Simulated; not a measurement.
# ZrF4, r2SCAN: a self-consistent calculation at fixed positions

Program: an electronic-structure code (development build), plane waves with its own PAW datasets. The system is an isolated atom, molecule or cluster in a periodic box.

## Input

Lengths are in Å, energies in eV and positions fractional. Keys for the starting density, mixing and convergence are left out.

```yaml
crystal:
  lattice:
    - [14.186591, 0.0, 0.0]
    - [0.0, 14.186591, 0.0]
    - [0.0, 0.0, 14.186591]
  atoms:
    - { symbol: Zr, position: [0.5, 0.5, 0.5] }
    - { symbol: F, position: [0.596700853, 0.596700853, 0.596700853] }
    - { symbol: F, position: [0.596700853, 0.403299147, 0.403299147] }
    - { symbol: F, position: [0.403299147, 0.596700853, 0.403299147] }
    - { symbol: F, position: [0.403299147, 0.403299147, 0.596700853] }
kpoints:
  mp_grid: { grid: [1, 1, 1], shift: [0.0, 0.0, 0.0] }
magnetization:
  spin_polarized: false
scf:
  occupations: { method: fermi_dirac }
  lower_state_search: "off"
hamiltonian:
  pseudopotentials: { kind: paw }
  xc: r2scan
basis:
  ecutwfc: 500
```

## Result

- Free energy: -7433.4824 eV per cell, -1486.6965 eV per atom (its zero depends on the PAW datasets)
- Energy extrapolated to zero smearing: -7433.4824 eV per cell
- Valence electrons: 40
- k-points at the start of the run: 1
- Spin: not polarised

Electrons near each atom are the smooth valence density's integral over a sphere (radii in Å: Zr 1.40, F 0.96). The spheres may overlap, only waves up to 11 Å⁻¹ are summed, and the values aren't ionic charges.

| Atom | Electrons |
|---|---|
| Zr 1 | 9.21 |
| F 2 | 6.57 |
| F 3 | 6.57 |
| F 4 | 6.57 |
| F 5 | 6.57 |

Long-wave Fourier components of the smooth valence density, as its integral over the cell times exp(-iG·r), in electrons:

| h k l | d, Å | Re | Im |
|---|---|---|---|
| 0 0 1 | 14.187 | -34.0 | 0.00 |
| 0 1 0 | 14.187 | -34.0 | 0.00 |
| 1 0 0 | 14.187 | -34.0 | 0.00 |
| 0 1 1 | 10.031 | 29.2 | 0.00 |
| 0 1 -1 | 10.031 | 29.2 | 0.00 |
| 1 0 1 | 10.031 | 29.2 | 0.00 |
| 1 0 -1 | 10.031 | 29.2 | 0.00 |
| 1 1 0 | 10.031 | 29.2 | 0.00 |
| 1 -1 0 | 10.031 | 29.2 | 0.00 |
| 1 1 1 | 8.191 | -25.2 | -5.26 |
| 1 1 -1 | 8.191 | -25.2 | 5.26 |
| 1 -1 1 | 8.191 | -25.2 | 5.26 |
| 1 -1 -1 | 8.191 | -25.2 | -5.26 |
| 0 0 2 | 7.093 | 19.0 | 0.00 |

This state isn't known to be the ground state.
